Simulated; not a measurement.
# N6Ge2Cu2, BLYP: a self-consistent calculation at fixed positions

Program: an electronic-structure code (development build), plane waves with its own PAW datasets. The cell is a known structure type with other elements put in, then strained and with its atoms displaced. It was generated, and needn't be a real material.

## Input

Lengths are in Å, energies in eV and positions fractional. Keys for the starting density, mixing and convergence are left out.

```yaml
crystal:
  lattice:
    - [4.938903, -0.052942, -0.030383]
    - [-0.09327, 8.862252, 0.050113]
    - [-0.01863, 0.017442, 3.062442]
  atoms:
    - { symbol: "N", position: [0.287713, 0.081764, 0.510903] }
    - { symbol: "N", position: [0.71438, 0.917231, 0.517794] }
    - { symbol: "N", position: [0.276241, 0.417949, 0.498597] }
    - { symbol: "N", position: [0.716229, 0.58368, 0.49808] }
    - { symbol: Ge, position: [0.0731, 0.248421, 0.511841] }
    - { symbol: Ge, position: [0.917478, 0.75058, 0.514617] }
    - { symbol: "N", position: [0.866889, 0.243724, 0.00433] }
    - { symbol: "N", position: [0.136384, 0.749169, 0.015642] }
    - { symbol: Cu, position: [0.508085, 0.999257, 0.007408] }
    - { symbol: Cu, position: [0.496214, 0.498738, 0.994852] }
kpoints:
  mp_grid: { grid: [4, 2, 6], shift: [0.5, 0.5, 0.5] }
magnetization:
  spin_polarized: false
scf:
  occupations: { method: fermi_dirac }
  lower_state_search: "off"
hamiltonian:
  pseudopotentials: { kind: paw }
  xc: blyp
basis:
  ecutwfc: 420
```

## Result

- Free energy: -24179.9437 eV per cell, -2417.9944 eV per atom (its zero depends on the PAW datasets)
- Energy extrapolated to zero smearing: -24179.7987 eV per cell
- Valence electrons: 96
- k-points at the start of the run: 24
- Spin: not polarised

Electrons near each atom are the smooth valence density's integral over a sphere (radii in Å: N 1.02, Ge 1.40, Cu 1.40). The spheres may overlap, only waves up to 11 Å⁻¹ are summed, and the values aren't ionic charges.

| Atom | Electrons |
|---|---|
| N 1 | 4.70 |
| N 2 | 4.76 |
| N 3 | 4.76 |
| N 4 | 4.78 |
| Ge 5 | 14.41 |
| Ge 6 | 14.42 |
| N 7 | 4.81 |
| N 8 | 4.74 |
| Cu 9 | 18.81 |
| Cu 10 | 18.78 |

Long-wave Fourier components of the smooth valence density, as its integral over the cell times exp(-iG·r), in electrons:

| h k l | d, Å | Re | Im |
|---|---|---|---|
| 0 1 0 | 8.860 | 0.35 | 0.01 |
| 1 0 0 | 4.938 | -10.8 | 0.99 |
| 0 2 0 | 4.430 | 10.3 | -0.12 |
| 1 -1 0 | 4.353 | 12.2 | 1.79 |
| 1 1 0 | 4.275 | -12.3 | 0.97 |
| 1 -2 0 | 3.333 | -54.3 | 0.35 |
| 1 2 0 | 3.263 | -53.5 | -0.70 |
| 0 0 1 | 3.062 | 3.14 | 1.50 |
| 0 3 0 | 2.953 | -0.66 | -0.14 |
| 0 1 1 | 2.904 | 0.02 | -0.67 |
| 0 1 -1 | 2.884 | -0.01 | 0.42 |
| 1 0 -1 | 2.616 | -35.7 | -1.22 |
| 1 0 1 | 2.588 | -36.2 | 1.03 |
| 1 -3 0 | 2.559 | 7.05 | 0.50 |

This state isn't known to be the ground state.
